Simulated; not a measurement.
# TmPd5, r2SCAN: a self-consistent calculation at fixed positions

Program: an electronic-structure code (development build), plane waves with its own PAW datasets. The cell is a known structure type with other elements put in, at an estimated volume. It was generated, and needn't be a real material.

## Input

Lengths are in Å, energies in eV and positions fractional. Keys for the starting density, mixing and convergence are left out.

```yaml
crystal:
  lattice:
    - [0.0, 3.393121, 3.393121]
    - [3.393121, 0.0, 3.393121]
    - [3.393121, 3.393121, 0.0]
  atoms:
    - { symbol: Tm, position: [0.0, 0.0, 0.0] }
    - { symbol: Pd, position: [0.625, 0.625, 0.625] }
    - { symbol: Pd, position: [0.125, 0.625, 0.625] }
    - { symbol: Pd, position: [0.625, 0.625, 0.125] }
    - { symbol: Pd, position: [0.625, 0.125, 0.625] }
    - { symbol: Pd, position: [0.25, 0.25, 0.25] }
kpoints:
  mp_grid: { grid: [5, 5, 5], shift: [0.0, 0.0, 0.0] }
magnetization:
  spin_polarized: false
scf:
  occupations: { method: fermi_dirac }
  lower_state_search: standard
hamiltonian:
  pseudopotentials: { kind: paw }
  xc: r2scan
basis:
  ecutwfc: 500
```

## Result

- Free energy: -47848.9017 eV per cell, -7974.8169 eV per atom (its zero depends on the PAW datasets)
- Energy extrapolated to zero smearing: -47848.6928 eV per cell
- Valence electrons: 113
- k-points at the start of the run: 63 (the crystal's symmetry wasn't imposed)
- Spin: not polarised

Electrons near each atom are the smooth valence density's integral over a sphere (radii in Å: Tm 1.40, Pd 1.40). The spheres may overlap, only waves up to 11 Å⁻¹ are summed, and the values aren't ionic charges.

| Atom | Electrons |
|---|---|
| Tm 1 | 21.33 |
| Pd 2 | 18.26 |
| Pd 3 | 18.26 |
| Pd 4 | 18.26 |
| Pd 5 | 18.26 |
| Pd 6 | 17.52 |

Long-wave Fourier components of the smooth valence density, as its integral over the cell times exp(-iG·r), in electrons:

| h k l | d, Å | Re | Im |
|---|---|---|---|
| 0 0 1 | 3.918 | -1.50 | 5.67 |
| 0 1 0 | 3.918 | -1.50 | 5.67 |
| 1 0 0 | 3.918 | -1.50 | 5.67 |
| 1 1 1 | 3.918 | -1.50 | -5.67 |
| 0 1 1 | 3.393 | 4.07 | 0.00 |
| 1 0 1 | 3.393 | 4.07 | 0.00 |
| 1 1 0 | 3.393 | 4.07 | 0.00 |
| 1 2 1 | 2.399 | 22.9 | 0.00 |
| 2 1 1 | 2.399 | 22.9 | 0.00 |
| 0 1 -1 | 2.399 | 22.9 | 0.00 |
| 1 0 -1 | 2.399 | 22.9 | 0.00 |
| 1 1 2 | 2.399 | 22.9 | 0.00 |
| 1 -1 0 | 2.399 | 22.9 | 0.00 |
| 0 1 2 | 2.046 | 22.7 | 18.6 |

This state isn't known to be the ground state.
